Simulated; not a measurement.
# BeRb2F6, r2SCANh: a self-consistent calculation at fixed positions

Program: an electronic-structure code (development build), plane waves with its own PAW datasets. The cell is a known structure type with other elements put in, at an estimated volume. It was generated, and needn't be a real material.

## Input

Lengths are in Å, energies in eV and positions fractional. Keys for the starting density, mixing and convergence are left out.

```yaml
crystal:
  lattice:
    - [0.0, 4.253868, 4.253868]
    - [4.253868, 0.0, 4.253868]
    - [4.253868, 4.253868, 0.0]
  atoms:
    - { symbol: Be, position: [0.0, 0.0, 0.0] }
    - { symbol: Rb, position: [0.25, 0.25, 0.25] }
    - { symbol: Rb, position: [0.75, 0.75, 0.75] }
    - { symbol: F, position: [0.798, 0.202, 0.202] }
    - { symbol: F, position: [0.202, 0.798, 0.202] }
    - { symbol: F, position: [0.202, 0.798, 0.798] }
    - { symbol: F, position: [0.798, 0.202, 0.798] }
    - { symbol: F, position: [0.202, 0.202, 0.798] }
    - { symbol: F, position: [0.798, 0.798, 0.202] }
kpoints:
  mp_grid: { grid: [2, 2, 2], shift: [0, 0, 0] }
magnetization:
  spin_polarized: false
scf:
  occupations: { method: fermi_dirac }
hamiltonian:
  pseudopotentials: { kind: paw }
  xc: r2scanh
basis:
  ecutwfc: 500
```

## Result

The hybrid ran on the mesh above. Its free energy and density were then corrected to a 4×4×4 mesh, by adding the change that an r2SCAN run showed between the two meshes.

- Free energy: -11508.9340 eV per cell, -1278.7704 eV per atom (its zero depends on the PAW datasets)
- Valence electrons: 62
- k-points at the start of the run: 3
- Spin: not polarised

Electrons near each atom are the smooth valence density's integral over a sphere (radii in Å: Be 1.31, Rb 1.40, F 0.96). The spheres may overlap, only waves up to 11 Å⁻¹ are summed, and the values aren't ionic charges.

| Atom | Electrons |
|---|---|
| Be 1 | 4.30 |
| Rb 2 | 7.45 |
| Rb 3 | 7.45 |
| F 4 | 6.63 |
| F 5 | 6.63 |
| F 6 | 6.63 |
| F 7 | 6.63 |
| F 8 | 6.63 |
| F 9 | 6.63 |

Long-wave Fourier components of the smooth valence density, as its integral over the cell times exp(-iG·r), in electrons:

| h k l | d, Å | Re | Im |
|---|---|---|---|
| 0 0 1 | 4.912 | 12.5 | 0.00 |
| 0 1 0 | 4.912 | 12.5 | 0.00 |
| 1 0 0 | 4.912 | 12.5 | 0.00 |
| 1 1 1 | 4.912 | 12.5 | 0.00 |
| 0 1 1 | 4.254 | 3.91 | 0.00 |
| 1 0 1 | 4.254 | 3.91 | 0.00 |
| 1 1 0 | 4.254 | 3.91 | 0.00 |
| 0 1 -1 | 3.008 | 1.76 | 0.00 |
| 1 0 -1 | 3.008 | 1.76 | 0.00 |
| 1 1 2 | 3.008 | 1.76 | 0.00 |
| 1 2 1 | 3.008 | 1.76 | 0.00 |
| 1 -1 0 | 3.008 | 1.76 | 0.00 |
| 2 1 1 | 3.008 | 1.76 | 0.00 |
| 0 1 2 | 2.565 | -1.65 | 0.00 |

This state isn't known to be the ground state.
